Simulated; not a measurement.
# LuKS2, r2SCAN: a self-consistent calculation at fixed positions

Program: an electronic-structure code (development build), plane waves with its own PAW datasets. The cell matches entry 2105802 of the Crystallography Open Database, at 0.998 times its volume per atom.

## Input

Lengths are in Å, energies in eV and positions fractional. Keys for the starting density, mixing and convergence are left out.

```yaml
crystal:
  lattice:
    - [3.946016, 0.0, 0.0]
    - [-1.973008, 3.417356, 0.0]
    - [-1.973008, 1.139119, 7.284822]
  atoms:
    - { symbol: Lu, position: [0.5, 0.5, 0.5] }
    - { symbol: K, position: [0.0, 0.0, 0.0] }
    - { symbol: S, position: [0.23369, 0.76631, 0.70107] }
    - { symbol: S, position: [0.76631, 0.23369, 0.29893] }
kpoints:
  mp_grid: { grid: [5, 5, 3], shift: [0.0, 0.0, 0.5] }
magnetization:
  spin_polarized: false
scf:
  occupations: { method: fermi_dirac }
  lower_state_search: "off"
hamiltonian:
  pseudopotentials: { kind: paw }
  xc: r2scan
basis:
  ecutwfc: 500
```

## Result

- Free energy: -18106.3779 eV per cell, -4526.5945 eV per atom (its zero depends on the PAW datasets)
- Energy extrapolated to zero smearing: -18106.3779 eV per cell
- Valence electrons: 46
- k-points at the start of the run: 24
- Spin: not polarised

Electrons near each atom are the smooth valence density's integral over a sphere (radii in Å: Lu 1.40, K 1.40, S 1.32). The spheres may overlap, only waves up to 11 Å⁻¹ are summed, and the values aren't ionic charges.

| Atom | Electrons |
|---|---|
| Lu 1 | 22.81 |
| K 2 | 7.87 |
| S 3 | 5.45 |
| S 4 | 5.45 |

Long-wave Fourier components of the smooth valence density, as its integral over the cell times exp(-iG·r), in electrons:

| h k l | d, Å | Re | Im |
|---|---|---|---|
| 0 0 1 | 7.285 | -18.3 | 0.00 |
| 0 0 2 | 3.642 | 18.9 | 0.00 |
| 0 1 0 | 3.376 | -12.0 | 0.00 |
| 1 0 0 | 3.376 | -12.0 | 0.00 |
| 1 -1 -1 | 3.376 | -12.0 | 0.00 |
| 0 1 1 | 3.262 | 17.3 | 0.00 |
| 1 0 -1 | 3.262 | 17.3 | 0.00 |
| 1 -1 0 | 3.262 | 17.3 | 0.00 |
| 0 1 -1 | 2.897 | 26.4 | 0.00 |
| 1 0 1 | 2.897 | 26.4 | 0.00 |
| 1 -1 -2 | 2.897 | 26.4 | 0.00 |
| 0 1 2 | 2.692 | -9.39 | 0.00 |
| 1 0 -2 | 2.692 | -9.39 | 0.00 |
| 1 -1 1 | 2.692 | -9.39 | 0.00 |

This state isn't known to be the ground state.
